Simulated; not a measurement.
# FeHo6Bi2, PBE: a self-consistent calculation at fixed positions

Program: an electronic-structure code (development build), plane waves with its own PAW datasets. The cell is disordered. It was generated, and needn't be a real material.

## Input

Lengths are in Å, energies in eV and positions fractional. Keys for the starting density, mixing and convergence are left out.

```yaml
crystal:
  lattice:
    - [6.790661, -0.331023, 0.395882]
    - [0.225731, 5.92157, -0.13041]
    - [-0.005466, 0.726704, 6.317005]
  atoms:
    - { symbol: Fe, position: [0.620194, 0.208705, 0.601668] }
    - { symbol: Ho, position: [0.891657, 0.723589, 0.041926] }
    - { symbol: Ho, position: [0.376317, 0.409536, 0.020582] }
    - { symbol: Ho, position: [0.30564, 0.923328, 0.814135] }
    - { symbol: Ho, position: [0.942021, 0.204142, 0.245608] }
    - { symbol: Ho, position: [0.00829, 0.342463, 0.721864] }
    - { symbol: Ho, position: [0.505194, 0.934093, 0.269415] }
    - { symbol: Bi, position: [0.662051, 0.681569, 0.655535] }
    - { symbol: Bi, position: [0.104499, 0.768203, 0.43966] }
kpoints:
  mp_grid: { grid: [3, 3, 3], shift: [0.5, 0.0, 0.5] }
magnetization:
  spin_polarized: false
scf:
  occupations: { method: fermi_dirac }
  lower_state_search: "off"
hamiltonian:
  pseudopotentials: { kind: paw }
  xc: pbe
basis:
  ecutwfc: 420
```

## Result

- Free energy: -97173.6770 eV per cell, -10797.0752 eV per atom (its zero depends on the PAW datasets)
- Energy extrapolated to zero smearing: -97171.7084 eV per cell
- Valence electrons: 172
- k-points at the start of the run: 14
- Spin: not polarised

Electrons near each atom are the smooth valence density's integral over a sphere (radii in Å: Fe 1.40, Ho 1.40, Bi 1.40). The spheres may overlap, only waves up to 11 Å⁻¹ are summed, and the values aren't ionic charges.

| Atom | Electrons |
|---|---|
| Fe 1 | 15.30 |
| Ho 2 | 19.09 |
| Ho 3 | 18.99 |
| Ho 4 | 19.11 |
| Ho 5 | 19.04 |
| Ho 6 | 19.07 |
| Ho 7 | 19.08 |
| Bi 8 | 13.01 |
| Bi 9 | 13.07 |

Long-wave Fourier components of the smooth valence density, as its integral over the cell times exp(-iG·r), in electrons:

| h k l | d, Å | Re | Im |
|---|---|---|---|
| 1 0 0 | 6.800 | 5.02 | 0.60 |
| 0 0 1 | 6.323 | 7.88 | 5.83 |
| 0 1 0 | 5.901 | 9.70 | 0.82 |
| 1 0 1 | 4.757 | 8.54 | -18.0 |
| 0 1 1 | 4.529 | -8.37 | -9.08 |
| 1 0 -1 | 4.513 | -6.07 | -10.3 |
| 1 -1 0 | 4.494 | -19.1 | 0.72 |
| 1 1 0 | 4.421 | -13.7 | -11.4 |
| 0 1 -1 | 4.127 | -16.1 | 20.7 |
| 1 1 1 | 3.814 | 4.12 | 7.21 |
| 1 -1 -1 | 3.727 | 13.6 | -0.28 |
| 1 -1 1 | 3.602 | 43.4 | -7.93 |
| 1 1 -1 | 3.458 | -25.7 | 12.7 |
| 2 0 0 | 3.400 | 31.3 | 16.8 |

This state isn't known to be the ground state.
